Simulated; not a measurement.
# Si2, r2SCAN: a self-consistent calculation at fixed positions

Program: an electronic-structure code (development build), plane waves with its own PAW datasets. The system is an isolated atom, molecule or cluster in a periodic box.

## Input

Lengths are in Å, energies in eV and positions fractional. Keys for the starting density, mixing and convergence are left out.

```yaml
crystal:
  lattice:
    - [11.95127, 0.0, 0.0]
    - [0.0, 10.524738, 0.0]
    - [0.0, 0.0, 11.838977]
  atoms:
    - { symbol: Si, position: [0.675414, 0.124361, 0.924519] }
    - { symbol: Si, position: [0.599397, 0.04653, 0.085935] }
kpoints:
  mp_grid: { grid: [1, 1, 1], shift: [0.0, 0.0, 0.0] }
magnetization:
  spin_polarized: false
scf:
  occupations: { method: gaussian, width: 0.1899 }
  lower_state_search: "off"
hamiltonian:
  pseudopotentials: { kind: paw }
  xc: r2scan
basis:
  ecutwfc: 500
```

## Result

- Free energy: -1271.5571 eV per cell, -635.7785 eV per atom (its zero depends on the PAW datasets)
- Energy extrapolated to zero smearing: -1271.4129 eV per cell
- Valence electrons: 8
- k-points at the start of the run: 1
- Spin: not polarised

Electrons near each atom are the smooth valence density's integral over a sphere (radii in Å: Si 1.40). The spheres may overlap, only waves up to 11 Å⁻¹ are summed, and the values aren't ionic charges.

| Atom | Electrons |
|---|---|
| Si 1 | 2.85 |
| Si 2 | 2.85 |

Long-wave Fourier components of the smooth valence density, as its integral over the cell times exp(-iG·r), in electrons:

| h k l | d, Å | Re | Im |
|---|---|---|---|
| 1 0 0 | 11.951 | -4.62 | 5.41 |
| 0 0 1 | 11.839 | 6.38 | -0.21 |
| 0 1 0 | 10.525 | 5.96 | -3.54 |
| 1 0 1 | 8.411 | -4.04 | 5.05 |
| 1 0 -1 | 8.411 | -3.31 | 3.62 |
| 1 1 0 | 7.899 | -0.98 | 5.71 |
| 1 -1 0 | 7.899 | -6.21 | 2.10 |
| 0 1 1 | 7.866 | 5.32 | -3.41 |
| 0 1 -1 | 7.866 | 4.17 | -2.30 |
| 1 1 1 | 6.571 | -0.83 | 5.96 |
| 1 1 -1 | 6.571 | -0.66 | 3.22 |
| 1 -1 1 | 6.571 | -4.89 | 1.84 |
| 1 -1 -1 | 6.571 | -5.03 | 1.52 |
| 2 0 0 | 5.976 | -0.78 | -4.96 |

This state isn't known to be the ground state.
